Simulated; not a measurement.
# K9Au9Sb6, revPBE: a self-consistent calculation at fixed positions

Program: an electronic-structure code (development build), plane waves with its own PAW datasets. The cell is a slab in vacuum. It was generated, and needn't be a real material.

## Input

Lengths are in Å, energies in eV and positions fractional. Keys for the starting density, mixing and convergence are left out.

```yaml
crystal:
  lattice:
    - [8.067198, 0.0, 0.0]
    - [3.368683, 9.88603, 0.0]
    - [0.0, 0.0, 20.142011]
  atoms:
    - { symbol: K, position: [0.87852, 0.639558, 0.039161] }
    - { symbol: K, position: [0.38689, 0.096769, 0.202143] }
    - { symbol: K, position: [0.862435, 0.609383, 0.345535] }
    - { symbol: Au, position: [0.622302, 0.362968, 0.10388] }
    - { symbol: Au, position: [0.119224, 0.838005, 0.272242] }
    - { symbol: Au, position: [0.626654, 0.348097, 0.418857] }
    - { symbol: Au, position: [0.162169, 0.840982, 0.11503] }
    - { symbol: Au, position: [0.602413, 0.368803, 0.257628] }
    - { symbol: Au, position: [0.149669, 0.855909, 0.430748] }
    - { symbol: Au, position: [0.402358, 0.608932, 0.04288] }
    - { symbol: Au, position: [0.886208, 0.113508, 0.190419] }
    - { symbol: Au, position: [0.398822, 0.607017, 0.356566] }
    - { symbol: Sb, position: [0.354884, 0.359687, 0.034699] }
    - { symbol: Sb, position: [0.844538, 0.861315, 0.197076] }
    - { symbol: Sb, position: [0.370868, 0.32543, 0.350536] }
    - { symbol: Sb, position: [0.418191, 0.861085, 0.037047] }
    - { symbol: Sb, position: [0.875793, 0.387824, 0.194836] }
    - { symbol: Sb, position: [0.337603, 0.849714, 0.34741] }
    - { symbol: K, position: [0.033788, 0.221761, 0.040114] }
    - { symbol: K, position: [0.522944, 0.700338, 0.186846] }
    - { symbol: K, position: [0.022795, 0.180572, 0.336353] }
    - { symbol: K, position: [0.736874, 0.059758, 0.035029] }
    - { symbol: K, position: [0.228708, 0.536715, 0.174918] }
    - { symbol: K, position: [0.679985, 0.058467, 0.349729] }
kpoints:
  mp_grid: { grid: [3, 2, 1], shift: [0.0, 0.5, 0.0] }
magnetization:
  spin_polarized: false
scf:
  occupations: { method: fermi_dirac }
  lower_state_search: "off"
hamiltonian:
  pseudopotentials: { kind: paw }
  xc: revpbe
basis:
  ecutwfc: 420
```

## Result

- Free energy: -171250.8693 eV per cell, -7135.4529 eV per atom (its zero depends on the PAW datasets)
- Energy extrapolated to zero smearing: -171250.7599 eV per cell
- Valence electrons: 342
- k-points at the start of the run: 3
- Spin: not polarised

Electrons near each atom are the smooth valence density's integral over a sphere (radii in Å: K 1.40, Au 1.40, Sb 1.40). The spheres may overlap, only waves up to 11 Å⁻¹ are summed, and the values aren't ionic charges.

| Atom | Electrons |
|---|---|
| K 1 | 7.80 |
| K 2 | 7.81 |
| K 3 | 7.79 |
| Au 4 | 17.86 |
| Au 5 | 18.03 |
| Au 6 | 17.81 |
| Au 7 | 17.79 |
| Au 8 | 17.84 |
| Au 9 | 17.99 |
| Au 10 | 17.83 |
| Au 11 | 17.77 |
| Au 12 | 17.86 |
| Sb 13 | 13.16 |
| Sb 14 | 13.16 |
| Sb 15 | 13.15 |
| Sb 16 | 13.12 |
| Sb 17 | 13.17 |
| Sb 18 | 13.76 |
| K 19 | 7.83 |
| K 20 | 7.88 |
| K 21 | 7.84 |
| K 22 | 7.82 |
| K 23 | 7.87 |
| K 24 | 7.86 |

Long-wave Fourier components of the smooth valence density, as its integral over the cell times exp(-iG·r), in electrons:

| h k l | d, Å | Re | Im |
|---|---|---|---|
| 0 0 1 | 20.142 | 47.9 | -227 |
| 0 0 2 | 10.071 | -19.8 | -13.0 |
| 0 1 0 | 9.886 | -13.6 | 9.29 |
| 0 1 1 | 8.875 | -3.57 | 4.59 |
| 0 1 -1 | 8.875 | -9.63 | -3.64 |
| 1 0 0 | 7.636 | -32.2 | -21.6 |
| 1 1 0 | 7.286 | 129 | 7.83 |
| 1 0 1 | 7.140 | -8.27 | 13.4 |
| 1 0 -1 | 7.140 | -0.79 | -4.79 |
| 0 1 2 | 7.055 | -15.8 | 4.41 |
| 0 1 -2 | 7.055 | -9.03 | 10.6 |
| 1 1 1 | 6.852 | 0.39 | -90.2 |
| 1 1 -1 | 6.852 | -11.6 | 86.0 |
| 0 0 3 | 6.714 | 42.4 | -64.8 |

This state isn't known to be the ground state.
